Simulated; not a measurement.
# H6Ca2Ni2, r2SCAN: a self-consistent calculation at fixed positions

Program: an electronic-structure code (development build), plane waves with its own PAW datasets. The cell is strained, with displaced atoms. It was generated, and needn't be a real material.

## Input

Lengths are in Å, energies in eV and positions fractional. Keys for the starting density, mixing and convergence are left out.

```yaml
crystal:
  lattice:
    - [3.644505, 0.001137, -3.585974]
    - [-0.001378, 3.594204, -0.002515]
    - [3.63419, -0.003893, 3.575659]
  atoms:
    - { symbol: H, position: [0.243434, 0.00883, 0.242916] }
    - { symbol: H, position: [0.755581, 0.005199, 0.76042] }
    - { symbol: H, position: [0.984566, 0.496933, 0.984721] }
    - { symbol: H, position: [0.502931, 0.523366, 0.509743] }
    - { symbol: H, position: [0.25176, 0.006832, 0.748275] }
    - { symbol: H, position: [0.751985, 0.999301, 0.259947] }
    - { symbol: Ca, position: [0.998705, 0.495424, 0.514304] }
    - { symbol: Ca, position: [0.497378, 0.49099, 0.989823] }
    - { symbol: Ni, position: [0.980293, 0.991831, 0.001687] }
    - { symbol: Ni, position: [0.516546, 0.001258, 0.506919] }
kpoints:
  mp_grid: { grid: [4, 5, 4], shift: [0.0, 0.5, 0.5] }
magnetization:
  spin_polarized: false
scf:
  occupations: { method: fermi_dirac }
  lower_state_search: "off"
hamiltonian:
  pseudopotentials: { kind: paw }
  xc: r2scan
basis:
  ecutwfc: 500
```

## Result

- Free energy: -15434.5408 eV per cell, -1543.4541 eV per atom (its zero depends on the PAW datasets)
- Energy extrapolated to zero smearing: -15434.5206 eV per cell
- Valence electrons: 62
- k-points at the start of the run: 40
- Spin: not polarised

Electrons near each atom are the smooth valence density's integral over a sphere (radii in Å: H 0.66, Ca 1.40, Ni 1.38). The spheres may overlap, only waves up to 11 Å⁻¹ are summed, and the values aren't ionic charges.

| Atom | Electrons |
|---|---|
| H 1 | 0.65 |
| H 2 | 0.69 |
| H 3 | 0.68 |
| H 4 | 0.67 |
| H 5 | 0.66 |
| H 6 | 0.69 |
| Ca 7 | 8.52 |
| Ca 8 | 8.51 |
| Ni 9 | 17.85 |
| Ni 10 | 17.81 |

Long-wave Fourier components of the smooth valence density, as its integral over the cell times exp(-iG·r), in electrons:

| h k l | d, Å | Re | Im |
|---|---|---|---|
| 1 0 0 | 5.112 | 0.03 | 3.75 |
| 0 0 1 | 5.098 | 0.06 | 1.88 |
| 1 0 1 | 3.639 | 18.1 | -0.46 |
| 0 1 0 | 3.594 | 18.2 | 0.09 |
| 1 0 -1 | 3.581 | 18.1 | 0.80 |
| 1 1 0 | 2.941 | -0.14 | 3.86 |
| 1 -1 0 | 2.940 | 0.12 | 2.20 |
| 0 1 -1 | 2.940 | -0.05 | 1.04 |
| 0 1 1 | 2.935 | 0.07 | 0.02 |
| 1 -1 1 | 2.558 | 33.3 | -1.61 |
| 1 1 1 | 2.556 | 33.1 | 0.53 |
| 2 0 0 | 2.556 | 32.8 | 0.84 |
| 0 0 2 | 2.549 | 33.2 | -1.47 |
| 1 1 -1 | 2.538 | 33.0 | 2.14 |

This state isn't known to be the ground state.
